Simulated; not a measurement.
# YCl4, a composed functional: a self-consistent calculation at fixed positions

Program: an electronic-structure code (development build), plane waves with its own PAW datasets. The system is an isolated atom, molecule or cluster in a periodic box.

## Input

Lengths are in Å, energies in eV and positions fractional. Keys for the starting density, mixing and convergence are left out.

```yaml
crystal:
  lattice:
    - [12.481092, 0.0, 0.0]
    - [0.0, 12.492186, 0.0]
    - [0.0, 0.0, 11.831469]
  atoms:
    - { symbol: "Y", position: [0.485174388, 0.538623171, 0.432954786] }
    - { symbol: Cl, position: [0.683523089, 0.606904811, 0.353853329] }
    - { symbol: Cl, position: [0.463843647, 0.53744055, 0.666146486] }
    - { symbol: Cl, position: [0.459441377, 0.316195844, 0.351135557] }
    - { symbol: Cl, position: [0.316476911, 0.683804156, 0.333853514] }
kpoints:
  mp_grid: { grid: [1, 1, 1], shift: [0.0, 0.0, 0.0] }
magnetization:
  spin_polarized: false
scf:
  occupations: { method: fermi_dirac }
  lower_state_search: "off"
hamiltonian:
  pseudopotentials: { kind: paw }
  xc: { exchange: { slater: 0.25, b88: 0.75 }, correlation: lda }
total_charge: 1
basis:
  ecutwfc: 420
```

## Result

- Free energy: -8212.7634 eV per cell, -1642.5527 eV per atom (its zero depends on the PAW datasets)
- Energy extrapolated to zero smearing: -8212.4911 eV per cell
- Valence electrons: 38
- k-points at the start of the run: 1
- Spin: not polarised

Electrons near each atom are the smooth valence density's integral over a sphere (radii in Å: Y 1.40, Cl 1.28). The spheres may overlap, only waves up to 11 Å⁻¹ are summed, and the values aren't ionic charges.

| Atom | Electrons |
|---|---|
| Y 1 | 8.48 |
| Cl 2 | 5.98 |
| Cl 3 | 5.99 |
| Cl 4 | 5.93 |
| Cl 5 | 5.92 |

Long-wave Fourier components of the smooth valence density, as its integral over the cell times exp(-iG·r), in electrons:

| h k l | d, Å | Re | Im |
|---|---|---|---|
| 0 1 0 | 12.492 | -26.5 | 8.03 |
| 1 0 0 | 12.481 | -28.0 | -4.05 |
| 0 0 1 | 11.832 | -23.4 | -14.5 |
| 1 1 0 | 8.829 | 21.4 | -1.35 |
| 1 -1 0 | 8.829 | 19.8 | 2.65 |
| 0 1 1 | 8.590 | 20.2 | 1.89 |
| 0 1 -1 | 8.590 | 14.0 | -11.2 |
| 1 0 1 | 8.587 | 17.2 | 9.44 |
| 1 0 -1 | 8.587 | 18.8 | -5.77 |
| 1 1 1 | 7.076 | -14.1 | -1.85 |
| 1 1 -1 | 7.076 | -13.3 | 4.34 |
| 1 -1 1 | 7.076 | -17.2 | -4.17 |
| 1 -1 -1 | 7.076 | -10.4 | 0.76 |
| 0 2 0 | 6.246 | 6.11 | -12.4 |

This state isn't known to be the ground state.
